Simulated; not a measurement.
# Yb4Sn8Li4, a composed functional: a self-consistent calculation at fixed positions

Program: an electronic-structure code (development build), plane waves with its own PAW datasets. The cell is a known structure type with other elements put in, at an estimated volume. It was generated, and needn't be a real material.

## Input

Lengths are in Å, energies in eV and positions fractional. Keys for the starting density, mixing and convergence are left out.

```yaml
crystal:
  lattice:
    - [8.474564, 0.0, 0.0]
    - [0.0, 4.144306, 0.0]
    - [0.0, 0.0, 11.233947]
  atoms:
    - { symbol: Yb, position: [0.13469, 0.25, 0.36364] }
    - { symbol: Yb, position: [0.36531, 0.75, 0.86364] }
    - { symbol: Yb, position: [0.63469, 0.25, 0.13636] }
    - { symbol: Yb, position: [0.86531, 0.75, 0.63636] }
    - { symbol: Sn, position: [0.15428, 0.25, 0.68111] }
    - { symbol: Sn, position: [0.34572, 0.75, 0.18111] }
    - { symbol: Sn, position: [0.65428, 0.25, 0.81889] }
    - { symbol: Sn, position: [0.84572, 0.75, 0.31889] }
    - { symbol: Sn, position: [0.23285, 0.25, 0.06243] }
    - { symbol: Sn, position: [0.26715, 0.75, 0.56243] }
    - { symbol: Sn, position: [0.73285, 0.25, 0.43757] }
    - { symbol: Sn, position: [0.76715, 0.75, 0.93757] }
    - { symbol: Li, position: [0.489, 0.25, 0.6113] }
    - { symbol: Li, position: [0.011, 0.75, 0.1113] }
    - { symbol: Li, position: [0.989, 0.25, 0.8887] }
    - { symbol: Li, position: [0.511, 0.75, 0.3887] }
kpoints:
  mp_grid: { grid: [2, 4, 2], shift: [0.5, 0.5, 0.5] }
magnetization:
  spin_polarized: false
scf:
  occupations: { method: fermi_dirac }
  lower_state_search: "off"
hamiltonian:
  pseudopotentials: { kind: paw }
  xc: { exchange: { b88: 0.9, slater: 0.1 }, correlation: pbe }
basis:
  ecutwfc: 420
```

## Result

- Free energy: -104176.9374 eV per cell, -6511.0586 eV per atom (its zero depends on the PAW datasets)
- Energy extrapolated to zero smearing: -104176.6999 eV per cell
- Valence electrons: 220
- k-points at the start of the run: 2
- Spin: not polarised

Electrons near each atom are the smooth valence density's integral over a sphere (radii in Å: Yb 1.40, Sn 1.40, Li 1.40). The spheres may overlap, only waves up to 11 Å⁻¹ are summed, and the values aren't ionic charges.

| Atom | Electrons |
|---|---|
| Yb 1 | 21.98 |
| Yb 2 | 21.98 |
| Yb 3 | 21.98 |
| Yb 4 | 21.98 |
| Sn 5 | 12.48 |
| Sn 6 | 12.48 |
| Sn 7 | 12.48 |
| Sn 8 | 12.48 |
| Sn 9 | 12.48 |
| Sn 10 | 12.48 |
| Sn 11 | 12.48 |
| Sn 12 | 12.48 |
| Li 13 | 2.71 |
| Li 14 | 2.71 |
| Li 15 | 2.71 |
| Li 16 | 2.71 |

Long-wave Fourier components of the smooth valence density, as its integral over the cell times exp(-iG·r), in electrons:

| h k l | d, Å | Re | Im |
|---|---|---|---|
| 1 0 1 | 6.765 | -36.8 | 0.00 |
| 1 0 -1 | 6.765 | -36.8 | 0.00 |
| 0 0 2 | 5.617 | -7.45 | 0.00 |
| 1 0 2 | 4.682 | 0.54 | 0.00 |
| 1 0 -2 | 4.682 | -0.54 | 0.00 |
| 2 0 0 | 4.237 | -56.0 | 0.00 |
| 2 0 1 | 3.965 | -26.8 | 0.00 |
| 2 0 -1 | 3.965 | 26.8 | 0.00 |
| 0 1 1 | 3.888 | -29.8 | 0.00 |
| 0 1 -1 | 3.888 | 29.8 | 0.00 |
| 1 1 1 | 3.534 | 14.0 | 0.00 |
| 1 1 -1 | 3.534 | 14.0 | 0.00 |
| 1 -1 1 | 3.534 | -14.0 | 0.00 |
| 1 -1 -1 | 3.534 | -14.0 | 0.00 |

This state isn't known to be the ground state.
